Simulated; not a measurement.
# SrCa3Hg4, PBE: a self-consistent calculation at fixed positions

Program: an electronic-structure code (development build), plane waves with its own PAW datasets. The cell is a crystal's, with a point defect. It was generated, and needn't be a real material.

## Input

Lengths are in Å, energies in eV and positions fractional. Keys for the starting density, mixing and convergence are left out.

```yaml
crystal:
  lattice:
    - [7.075254, -0.002458, -0.00092]
    - [-0.002458, 7.065662, 0.001969]
    - [-0.000571, 0.001222, 4.39396]
  atoms:
    - { symbol: Sr, position: [0.980248, 0.993624, 0.003401] }
    - { symbol: Ca, position: [0.014609, 0.510879, 0.031503] }
    - { symbol: Ca, position: [0.496181, 0.992563, 0.995834] }
    - { symbol: Ca, position: [0.500735, 0.48892, 0.032863] }
    - { symbol: Hg, position: [0.250817, 0.268993, 0.484048] }
    - { symbol: Hg, position: [0.231165, 0.757628, 0.517732] }
    - { symbol: Hg, position: [0.761208, 0.247431, 0.498542] }
    - { symbol: Hg, position: [0.744892, 0.767693, 0.528] }
kpoints:
  mp_grid: { grid: [3, 3, 4], shift: [0.5, 0.0, 0.5] }
magnetization:
  spin_polarized: false
scf:
  occupations: { method: fermi_dirac }
  lower_state_search: "off"
hamiltonian:
  pseudopotentials: { kind: paw }
  xc: pbe
basis:
  ecutwfc: 420
```

## Result

- Free energy: -64252.2124 eV per cell, -8031.5265 eV per atom (its zero depends on the PAW datasets)
- Energy extrapolated to zero smearing: -64252.1462 eV per cell
- Valence electrons: 120
- k-points at the start of the run: 18
- Spin: not polarised

Electrons near each atom are the smooth valence density's integral over a sphere (radii in Å: Sr 1.40, Ca 1.40, Hg 1.40). The spheres may overlap, only waves up to 11 Å⁻¹ are summed, and the values aren't ionic charges.

| Atom | Electrons |
|---|---|
| Sr 1 | 8.11 |
| Ca 2 | 8.43 |
| Ca 3 | 8.42 |
| Ca 4 | 8.41 |
| Hg 5 | 18.59 |
| Hg 6 | 18.60 |
| Hg 7 | 18.59 |
| Hg 8 | 18.61 |

Long-wave Fourier components of the smooth valence density, as its integral over the cell times exp(-iG·r), in electrons:

| h k l | d, Å | Re | Im |
|---|---|---|---|
| 1 0 0 | 7.075 | 2.35 | 0.15 |
| 0 1 0 | 7.066 | 0.73 | 0.72 |
| 1 -1 0 | 5.001 | -0.57 | 3.36 |
| 1 1 0 | 4.998 | -0.42 | 6.02 |
| 0 0 1 | 4.394 | -35.1 | -0.06 |
| 1 0 -1 | 3.733 | -0.66 | 0.13 |
| 1 0 1 | 3.732 | -5.42 | -0.13 |
| 0 1 1 | 3.732 | -7.10 | 3.99 |
| 0 1 -1 | 3.730 | 4.47 | -2.44 |
| 2 0 0 | 3.538 | -31.9 | -1.65 |
| 0 2 0 | 3.533 | -31.6 | 8.43 |
| 1 -1 -1 | 3.302 | -0.75 | -1.42 |
| 1 1 1 | 3.300 | -0.99 | -1.18 |
| 1 -1 1 | 3.300 | -0.71 | -2.77 |

This state isn't known to be the ground state.
